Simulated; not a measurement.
# Cs2FeO6Na, HSE06: a self-consistent calculation at fixed positions

Program: an electronic-structure code (development build), plane waves with its own PAW datasets. The cell is a known structure type with other elements put in, at an estimated volume. It was generated, and needn't be a real material.

## Input

Lengths are in Å, energies in eV and positions fractional. Keys for the starting density, mixing and convergence are left out.

```yaml
crystal:
  lattice:
    - [0.0, 4.364906, 4.364906]
    - [4.364906, 0.0, 4.364906]
    - [4.364906, 4.364906, 0.0]
  atoms:
    - { symbol: Cs, position: [0.75, 0.75, 0.75] }
    - { symbol: Cs, position: [0.25, 0.25, 0.25] }
    - { symbol: Fe, position: [0.0, 0.0, 0.0] }
    - { symbol: O, position: [0.7696, 0.7696, 0.2304] }
    - { symbol: O, position: [0.2304, 0.2304, 0.7696] }
    - { symbol: O, position: [0.2304, 0.7696, 0.7696] }
    - { symbol: O, position: [0.7696, 0.2304, 0.2304] }
    - { symbol: O, position: [0.7696, 0.2304, 0.7696] }
    - { symbol: O, position: [0.2304, 0.7696, 0.2304] }
    - { symbol: Na, position: [0.5, 0.5, 0.5] }
kpoints:
  mp_grid: { grid: [2, 2, 2], shift: [0, 0, 0] }
magnetization:
  spin_polarized: false
scf:
  occupations: { method: methfessel_paxton, width: 0.017 }
hamiltonian:
  pseudopotentials: { kind: paw }
  xc: hse06
basis:
  ecutwfc: 420
```

## Result

The hybrid ran on the mesh above. Its free energy and density were then corrected to a 4×4×4 mesh, by adding the change that a PBE run showed between the two meshes.

- Free energy: -20703.0025 eV per cell, -2070.3003 eV per atom (its zero depends on the PAW datasets)
- Valence electrons: 79
- k-points at the start of the run: 3
- Spin: not polarised

Electrons near each atom are the smooth valence density's integral over a sphere (radii in Å: Cs 1.40, Fe 1.40, O 0.95, Na 1.40). The spheres may overlap, only waves up to 11 Å⁻¹ are summed, and the values aren't ionic charges.

| Atom | Electrons |
|---|---|
| Cs 1 | 6.68 |
| Cs 2 | 6.68 |
| Fe 3 | 15.94 |
| O 4 | 5.40 |
| O 5 | 5.40 |
| O 6 | 5.40 |
| O 7 | 5.40 |
| O 8 | 5.40 |
| O 9 | 5.40 |
| Na 10 | 8.42 |

Long-wave Fourier components of the smooth valence density, as its integral over the cell times exp(-iG·r), in electrons:

| h k l | d, Å | Re | Im |
|---|---|---|---|
| 1 1 1 | 5.040 | 9.89 | 0.00 |
| 0 0 1 | 5.040 | 9.89 | 0.00 |
| 0 1 0 | 5.040 | 9.89 | 0.00 |
| 1 0 0 | 5.040 | 9.89 | 0.00 |
| 0 1 1 | 4.365 | 21.1 | 0.00 |
| 1 0 1 | 4.365 | 21.1 | 0.00 |
| 1 1 0 | 4.365 | 21.1 | 0.00 |
| 1 1 2 | 3.087 | 15.9 | 0.00 |
| 1 -1 0 | 3.087 | 15.9 | 0.00 |
| 0 1 -1 | 3.087 | 15.9 | 0.00 |
| 1 0 -1 | 3.087 | 15.9 | 0.00 |
| 1 2 1 | 3.087 | 15.9 | 0.00 |
| 2 1 1 | 3.087 | 15.9 | 0.00 |
| 0 1 2 | 2.632 | 3.05 | 0.00 |

This state isn't known to be the ground state.
